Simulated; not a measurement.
# F11Na2Bi2Cs4, r2SCAN: a self-consistent calculation at fixed positions

Program: an electronic-structure code (development build), plane waves with its own PAW datasets. The cell is a crystal's, with a point defect. It was generated, and needn't be a real material.

## Input

Lengths are in Å, energies in eV and positions fractional. Keys for the starting density, mixing and convergence are left out.

```yaml
crystal:
  lattice:
    - [-4.78205, -0.068533, 4.792312]
    - [4.664339, 0.033227, 4.674601]
    - [0.10176, 8.86286, -0.035306]
  atoms:
    - { symbol: F, position: [0.268319, 0.74912, 0.500069] }
    - { symbol: F, position: [0.751264, 0.234771, 0.997035] }
    - { symbol: F, position: [0.497605, 0.520686, 0.736277] }
    - { symbol: F, position: [0.252703, 0.768162, 0.000921] }
    - { symbol: F, position: [0.731027, 0.268063, 0.497799] }
    - { symbol: F, position: [0.989782, 0.999573, 0.751991] }
    - { symbol: F, position: [0.50769, 0.513013, 0.252609] }
    - { symbol: F, position: [0.232775, 0.236747, 0.992858] }
    - { symbol: F, position: [0.737585, 0.739684, 0.496243] }
    - { symbol: F, position: [0.250755, 0.249568, 0.506892] }
    - { symbol: F, position: [0.753051, 0.763078, 0.994299] }
    - { symbol: Na, position: [0.010538, 0.992592, 0.505667] }
    - { symbol: Na, position: [0.492755, 0.506419, 0.004365] }
    - { symbol: Bi, position: [0.000783, 0.000932, 0.997627] }
    - { symbol: Bi, position: [0.502624, 0.504049, 0.501508] }
    - { symbol: Cs, position: [0.995441, 0.486127, 0.239066] }
    - { symbol: Cs, position: [0.510705, 0.006913, 0.757622] }
    - { symbol: Cs, position: [0.992759, 0.49381, 0.756181] }
    - { symbol: Cs, position: [0.500133, 0.000831, 0.255711] }
kpoints:
  mp_grid: { grid: [3, 3, 2], shift: [0.5, 0.0, 0.0] }
magnetization:
  spin_polarized: false
scf:
  occupations: { method: fermi_dirac, width: 0.0124 }
  lower_state_search: "off"
hamiltonian:
  pseudopotentials: { kind: paw }
  xc: r2scan
basis:
  ecutwfc: 500
```

## Result

- Free energy: -59469.4248 eV per cell, -3129.9697 eV per atom (its zero depends on the PAW datasets)
- Energy extrapolated to zero smearing: -59469.4242 eV per cell
- Valence electrons: 161
- k-points at the start of the run: 10
- Spin: not polarised

Electrons near each atom are the smooth valence density's integral over a sphere (radii in Å: F 0.96, Na 1.40, Bi 1.40, Cs 1.40). The spheres may overlap, only waves up to 11 Å⁻¹ are summed, and the values aren't ionic charges.

| Atom | Electrons |
|---|---|
| F 1 | 6.71 |
| F 2 | 6.71 |
| F 3 | 6.75 |
| F 4 | 6.71 |
| F 5 | 6.72 |
| F 6 | 6.73 |
| F 7 | 6.74 |
| F 8 | 6.72 |
| F 9 | 6.71 |
| F 10 | 6.70 |
| F 11 | 6.71 |
| Na 12 | 8.29 |
| Na 13 | 8.30 |
| Bi 14 | 12.67 |
| Bi 15 | 12.72 |
| Cs 16 | 6.68 |
| Cs 17 | 6.69 |
| Cs 18 | 6.68 |
| Cs 19 | 6.69 |

Long-wave Fourier components of the smooth valence density, as its integral over the cell times exp(-iG·r), in electrons:

| h k l | d, Å | Re | Im |
|---|---|---|---|
| 0 0 1 | 8.861 | 0.34 | 7.92 |
| 1 0 0 | 6.769 | -8.09 | 0.86 |
| 0 1 0 | 6.603 | -5.20 | 1.24 |
| 1 0 -1 | 5.435 | 11.9 | -7.13 |
| 1 0 1 | 5.325 | 11.6 | 7.34 |
| 0 1 1 | 5.321 | 11.5 | 6.71 |
| 0 1 -1 | 5.269 | 11.1 | -7.75 |
| 1 1 0 | 4.732 | 34.7 | -4.75 |
| 1 -1 0 | 4.721 | 34.8 | 1.79 |
| 0 0 2 | 4.431 | 47.4 | -0.01 |
| 1 -1 -1 | 4.205 | -0.32 | -4.41 |
| 1 1 -1 | 4.187 | 0.20 | -4.58 |
| 1 1 1 | 4.162 | -2.16 | 7.06 |
| 1 -1 1 | 4.129 | -2.14 | 9.58 |

This state isn't known to be the ground state.
